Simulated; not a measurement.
# Bi, r2SCAN: a self-consistent calculation at fixed positions

Program: an electronic-structure code (development build), plane waves with its own PAW datasets. The system is an isolated atom, molecule or cluster in a periodic box.

## Input

Lengths are in Å, energies in eV and positions fractional. Keys for the starting density, mixing and convergence are left out.

```yaml
crystal:
  lattice:
    - [11.020632, 0.0, 0.0]
    - [0.0, 11.420537, 0.0]
    - [0.0, 0.0, 11.278693]
  atoms:
    - { symbol: Bi, position: [0.779286, 0.319787, 0.294998] }
kpoints:
  mp_grid: { grid: [1, 1, 1], shift: [0.0, 0.0, 0.0] }
magnetization:
  spin_polarized: false
scf:
  occupations: { method: fermi_dirac }
  lower_state_search: "off"
hamiltonian:
  pseudopotentials: { kind: paw }
  xc: r2scan
basis:
  ecutwfc: 500
```

## Result

- Free energy: -12407.1920 eV per cell, -12407.1920 eV per atom (its zero depends on the PAW datasets)
- Energy extrapolated to zero smearing: -12406.9841 eV per cell
- Valence electrons: 15
- k-points at the start of the run: 1
- Spin: not polarised

Electrons near each atom are the smooth valence density's integral over a sphere (radii in Å: Bi 1.40). The spheres may overlap, only waves up to 11 Å⁻¹ are summed, and the values aren't ionic charges.

| Atom | Electrons |
|---|---|
| Bi 1 | 12.64 |

Long-wave Fourier components of the smooth valence density, as its integral over the cell times exp(-iG·r), in electrons:

| h k l | d, Å | Re | Im |
|---|---|---|---|
| 0 1 0 | 11.421 | -6.02 | -12.9 |
| 0 0 1 | 11.279 | -3.95 | -13.6 |
| 1 0 0 | 11.021 | 2.59 | 13.9 |
| 0 1 1 | 8.025 | -10.1 | 8.87 |
| 0 1 -1 | 8.025 | 13.3 | -2.08 |
| 1 1 0 | 7.930 | 10.9 | -7.82 |
| 1 -1 0 | 7.930 | -13.0 | -3.37 |
| 1 0 1 | 7.882 | 12.0 | -6.02 |
| 1 0 -1 | 7.882 | -13.3 | -1.32 |
| 1 1 1 | 6.487 | -10.0 | -7.85 |
| 1 1 -1 | 6.487 | 4.24 | 12.0 |
| 1 -1 1 | 6.487 | 0.36 | 12.7 |
| 1 -1 -1 | 6.487 | 6.51 | -10.9 |
| 0 2 0 | 5.710 | -7.78 | 9.36 |

This state isn't known to be the ground state.
